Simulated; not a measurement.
# F6CdPt, PBE: a self-consistent calculation at fixed positions

Program: an electronic-structure code (development build), plane waves with its own PAW datasets. The cell is strained, with displaced atoms. It was generated, and needn't be a real material.

## Input

Lengths are in Å, energies in eV and positions fractional. Keys for the starting density, mixing and convergence are left out.

```yaml
crystal:
  lattice:
    - [4.911751, -0.026835, -0.095124]
    - [-2.479115, 4.392325, 0.018765]
    - [-2.554217, 1.441385, 4.80357]
  atoms:
    - { symbol: F, position: [0.252143, 0.098242, 0.763017] }
    - { symbol: F, position: [0.930671, 0.405526, 0.757018] }
    - { symbol: F, position: [0.620441, 0.750067, 0.761274] }
    - { symbol: F, position: [0.748833, 0.932045, 0.202339] }
    - { symbol: F, position: [0.059289, 0.63617, 0.217696] }
    - { symbol: F, position: [0.389209, 0.245048, 0.22764] }
    - { symbol: Cd, position: [0.495194, 0.488568, 0.520215] }
    - { symbol: Pt, position: [0.013763, 0.996547, 0.036445] }
kpoints:
  mp_grid: { grid: [5, 4, 4], shift: [0.5, 0.0, 0.5] }
magnetization:
  spin_polarized: false
scf:
  occupations: { method: fermi_dirac }
  lower_state_search: "off"
hamiltonian:
  pseudopotentials: { kind: paw }
  xc: pbe
basis:
  ecutwfc: 420
```

## Result

- Free energy: -25621.3974 eV per cell, -3202.6747 eV per atom (its zero depends on the PAW datasets)
- Energy extrapolated to zero smearing: -25621.3974 eV per cell
- Valence electrons: 80
- k-points at the start of the run: 40
- Spin: not polarised

Electrons near each atom are the smooth valence density's integral over a sphere (radii in Å: F 0.96, Cd 1.40, Pt 1.40). The spheres may overlap, only waves up to 11 Å⁻¹ are summed, and the values aren't ionic charges.

| Atom | Electrons |
|---|---|
| F 1 | 6.73 |
| F 2 | 6.73 |
| F 3 | 6.74 |
| F 4 | 6.83 |
| F 5 | 6.92 |
| F 6 | 6.83 |
| Cd 7 | 19.00 |
| Pt 8 | 18.44 |

Long-wave Fourier components of the smooth valence density, as the integral over the cell of the density times exp(-iG·r), in electrons:

| h k l | d, Å | Re | Im |
|---|---|---|---|
| 0 0 1 | 4.763 | 2.59 | -0.46 |
| 0 1 0 | 4.202 | -0.87 | -0.68 |
| 1 -1 -1 | 4.151 | 0.46 | -0.21 |
| 1 0 0 | 4.040 | -0.68 | -0.95 |
| 1 0 -1 | 3.726 | 28.4 | 4.67 |
| 0 1 1 | 3.711 | 29.8 | -4.21 |
| 1 -1 0 | 3.642 | 29.4 | -3.56 |
| 0 1 -1 | 2.786 | 21.5 | 7.10 |
| 1 -1 -2 | 2.786 | 19.1 | 7.73 |
| 1 0 1 | 2.685 | 21.0 | -3.45 |
| 1 -2 -1 | 2.521 | 4.44 | -0.34 |
| 1 1 0 | 2.497 | 4.97 | 1.62 |
| 2 -1 -1 | 2.454 | 9.85 | 1.76 |
| 1 0 -2 | 2.419 | -5.78 | 0.82 |

This state isn't known to be the ground state.
